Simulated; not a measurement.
# Ag2Nd2, PBE: a self-consistent calculation at fixed positions

Program: an electronic-structure code (development build), plane waves with its own PAW datasets. The cell matches entry 1509480 of the Crystallography Open Database, at 1.046 times its volume per atom.

## Input

Lengths are in Å, energies in eV and positions fractional. Keys for the starting density, mixing and convergence are left out.

```yaml
crystal:
  lattice:
    - [3.76732112, 0.0, 0.0]
    - [0.0, 3.76732112, 0.0]
    - [0.0, 0.0, 7.53464224]
  atoms:
    - { symbol: Ag, position: [0.0, 0.0, 0.0], spin: 0.0 }
    - { symbol: Ag, position: [0.0, 0.0, 0.5], spin: 0.0 }
    - { symbol: Nd, position: [0.5, 0.5, 0.25], spin: 3.0 }
    - { symbol: Nd, position: [0.5, 0.5, 0.75], spin: -3.0 }
kpoints:
  mp_grid: { grid: [5, 5, 3], shift: [0.0, 0.0, 0.5] }
magnetization:
  spin_polarized: true
scf:
  occupations: { method: gaussian, width: 0.0456 }
hamiltonian:
  pseudopotentials: { kind: paw }
  xc: pbe
basis:
  ecutwfc: 420
```

## Result

- Free energy: -29844.1059 eV per cell, -7461.0265 eV per atom (its zero depends on the PAW datasets)
- Energy extrapolated to zero smearing: -29844.1031 eV per cell
- Valence electrons: 66
- k-points at the start of the run: 38 (the crystal's symmetry wasn't imposed)
- Spin: collinear
- Total spin moment of the cell: about 0.0 μB

Electrons near each atom are the smooth valence density's integral over a sphere (radii in Å: Ag 1.40, Nd 1.40). The spheres may overlap, only waves up to 11 Å⁻¹ are summed, and the values aren't ionic charges. The spin moments are the program's own, from other spheres that don't overlap.

| Atom | Electrons | Spin moment, μB |
|---|---|---|
| Ag 1 | 18.08 | 0.00 |
| Ag 2 | 18.08 | 0.00 |
| Nd 3 | 11.54 | 3.47 |
| Nd 4 | 11.54 | -3.47 |

Long-wave Fourier components of the smooth valence density, as its integral over the cell times exp(-iG·r), in electrons:

| h k l | d, Å | Re | Im |
|---|---|---|---|
| 0 0 2 | 3.767 | 12.4 | 0.00 |
| 0 1 0 | 3.767 | 12.4 | 0.00 |
| 1 0 0 | 3.767 | 12.4 | 0.00 |
| 0 1 2 | 2.664 | 34.2 | 0.00 |
| 0 1 -2 | 2.664 | 34.2 | 0.00 |
| 1 0 2 | 2.664 | 34.2 | 0.00 |
| 1 0 -2 | 2.664 | 34.2 | 0.00 |
| 1 1 0 | 2.664 | 34.1 | 0.00 |
| 1 -1 0 | 2.664 | 34.1 | 0.00 |
| 1 1 2 | 2.175 | 10.3 | 0.00 |
| 1 1 -2 | 2.175 | 10.3 | 0.00 |
| 1 -1 2 | 2.175 | 10.3 | 0.00 |
| 1 -1 -2 | 2.175 | 10.3 | 0.00 |
| 0 0 4 | 1.884 | 20.7 | 0.00 |

This state isn't known to be the ground state. An open f shell has many self-consistent states, and a run often ends in a higher one.
